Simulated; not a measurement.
# HgCdO2, PBE: a self-consistent calculation at fixed positions

Program: an electronic-structure code (development build), plane waves with its own PAW datasets. The cell is a crystal's, with a point defect. It was generated, and needn't be a real material.

## Input

Lengths are in Å, energies in eV and positions fractional. Keys for the starting density, mixing and convergence are left out.

```yaml
crystal:
  lattice:
    - [2.940579, 1.738029, 0.00986]
    - [2.926947, -1.714599, 0.029232]
    - [0.089076, 0.033477, -5.777047]
  atoms:
    - { symbol: Hg, position: [0.961124, 0.038011, 0.985164] }
    - { symbol: Cd, position: [0.536934, 0.478187, 0.518497] }
    - { symbol: O, position: [0.326003, 0.351919, 0.225419] }
    - { symbol: O, position: [0.678808, 0.605555, 0.791326] }
kpoints:
  mp_grid: { grid: [6, 6, 3], shift: [0.0, 0.0, 0.5] }
magnetization:
  spin_polarized: false
scf:
  occupations: { method: fermi_dirac, width: 0.0196 }
hamiltonian:
  pseudopotentials: { kind: paw }
  xc: pbe
basis:
  ecutwfc: 420
```

## Result

- Free energy: -23198.1245 eV per cell, -5799.5311 eV per atom (its zero depends on the PAW datasets)
- Energy extrapolated to zero smearing: -23198.1245 eV per cell
- Valence electrons: 52
- k-points at the start of the run: 56
- Spin: not polarised

Electrons near each atom are the smooth valence density's integral over a sphere (radii in Å: Hg 1.40, Cd 1.40, O 0.95). The spheres may overlap, only waves up to 11 Å⁻¹ are summed, and the values aren't ionic charges.

| Atom | Electrons |
|---|---|
| Hg 1 | 18.65 |
| Cd 2 | 19.42 |
| O 3 | 5.57 |
| O 4 | 5.80 |

Long-wave Fourier components of the smooth valence density, as its integral over the cell times exp(-iG·r), in electrons:

| h k l | d, Å | Re | Im |
|---|---|---|---|
| 0 0 1 | 5.777 | 2.09 | 3.47 |
| 1 0 0 | 2.986 | -4.91 | 6.14 |
| 0 1 0 | 2.965 | -7.29 | -5.55 |
| 1 1 0 | 2.934 | 22.5 | -1.52 |
| 0 0 2 | 2.889 | 16.6 | 0.09 |
| 1 0 1 | 2.668 | 14.3 | 0.05 |
| 0 1 -1 | 2.644 | 26.9 | 0.29 |
| 1 0 -1 | 2.637 | 29.5 | 0.50 |
| 0 1 1 | 2.632 | 16.4 | -1.90 |
| 1 1 1 | 2.625 | 6.04 | 4.11 |
| 1 1 -1 | 2.607 | -8.96 | -2.59 |
| 1 0 2 | 2.091 | -0.83 | 7.85 |
| 0 1 -2 | 2.075 | 4.22 | -5.66 |
| 1 1 2 | 2.067 | 21.6 | -1.46 |

This state isn't known to be the ground state.
